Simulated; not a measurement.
# I8C4H8Ti, a composed functional: a self-consistent calculation at fixed positions

Program: an electronic-structure code (development build), plane waves with its own PAW datasets. The cell is a crystal's, with a point defect. It was generated, and needn't be a real material. It carries a charge of -1 e.

## Input

Lengths are in Å, energies in eV and positions fractional. Keys for the starting density, mixing and convergence are left out.

```yaml
crystal:
  lattice:
    - [-7.402942, 0.062972, 4.813103]
    - [7.240203, -0.145602, 4.562376]
    - [-0.133908, 6.669007, 2.286969]
  atoms:
    - { symbol: I, position: [0.049443, 0.056501, 0.27606] }
    - { symbol: I, position: [0.051982, 0.558344, 0.277992] }
    - { symbol: I, position: [0.558586, 0.05987, 0.268982] }
    - { symbol: I, position: [0.555736, 0.552451, 0.27408] }
    - { symbol: I, position: [0.18363, 0.182794, 0.73623] }
    - { symbol: I, position: [0.190246, 0.695737, 0.723734] }
    - { symbol: I, position: [0.684949, 0.192472, 0.732591] }
    - { symbol: I, position: [0.686264, 0.693102, 0.731638] }
    - { symbol: C, position: [0.499334, 0.499525, 0.005393] }
    - { symbol: C, position: [0.49875, 0.998185, 0.003276] }
    - { symbol: C, position: [0.995572, 0.492023, 0.004778] }
    - { symbol: C, position: [0.995496, 0.001692, 0.995725] }
    - { symbol: H, position: [0.376097, 0.492088, 0.002772] }
    - { symbol: H, position: [0.381376, 0.989973, 0.994848] }
    - { symbol: H, position: [0.887745, 0.499206, 0.009502] }
    - { symbol: H, position: [0.882028, 0.999701, 0.995692] }
    - { symbol: H, position: [0.492956, 0.382011, 0.997066] }
    - { symbol: H, position: [0.499999, 0.878467, 0.003125] }
    - { symbol: H, position: [0.979497, 0.375763, 0.002765] }
    - { symbol: H, position: [0.993623, 0.885292, 0.000826] }
    - { symbol: Ti, position: [0.209962, 0.858084, 0.370736] }
kpoints:
  mp_grid: { grid: [3, 3, 3], shift: [0.0, 0.5, 0.0] }
magnetization:
  spin_polarized: false
scf:
  occupations: { method: fermi_dirac }
  lower_state_search: "off"
hamiltonian:
  pseudopotentials: { kind: paw }
  xc: { exchange: { rpw86: 0.19, slater: 0.81 }, correlation: lyp }
total_charge: -1
basis:
  ecutwfc: 420
```

## Result

- Free energy: -62255.9544 eV per cell, -2964.5693 eV per atom (its zero depends on the PAW datasets)
- Energy extrapolated to zero smearing: -62255.8074 eV per cell
- Valence electrons: 173
- k-points at the start of the run: 14
- Spin: not polarised

Electrons near each atom are the smooth valence density's integral over a sphere (radii in Å: I 1.40, C 1.06, H 0.66, Ti 1.40). The spheres may overlap, only waves up to 11 Å⁻¹ are summed, and the values aren't ionic charges.

| Atom | Electrons |
|---|---|
| I 1 | 15.15 |
| I 2 | 15.18 |
| I 3 | 15.18 |
| I 4 | 15.12 |
| I 5 | 15.15 |
| I 6 | 15.16 |
| I 7 | 15.12 |
| I 8 | 15.09 |
| C 9 | 4.29 |
| C 10 | 4.33 |
| C 11 | 4.42 |
| C 12 | 4.42 |
| H 13 | 0.88 |
| H 14 | 0.94 |
| H 15 | 1.02 |
| H 16 | 0.99 |
| H 17 | 0.99 |
| H 18 | 0.94 |
| H 19 | 1.06 |
| H 20 | 1.00 |
| Ti 21 | 10.98 |

Long-wave Fourier components of the smooth valence density, as the integral over the cell of the density times exp(-iG·r), in electrons:

| h k l | d, Å | Re | Im |
|---|---|---|---|
| 1 0 0 | 7.681 | 2.99 | -9.26 |
| 0 1 0 | 7.522 | 7.83 | 8.26 |
| 1 -1 0 | 7.316 | -6.58 | -9.42 |
| 0 0 1 | 6.687 | -2.32 | -7.47 |
| 1 0 1 | 5.963 | -8.84 | 5.40 |
| 0 1 1 | 5.772 | 1.53 | -9.96 |
| 1 -1 1 | 5.008 | -0.73 | 10.3 |
| 1 -1 -1 | 4.867 | 9.99 | 1.26 |
| 0 1 -1 | 4.469 | -7.79 | -3.69 |
| 1 0 -1 | 4.450 | 3.07 | 8.93 |
| 1 1 0 | 4.447 | 10.3 | -4.24 |
| 1 1 1 | 4.397 | -7.71 | -3.84 |
| 2 -1 0 | 4.320 | -8.28 | 3.99 |
| 1 -2 0 | 4.235 | -8.13 | 0.65 |

This state isn't known to be the ground state.
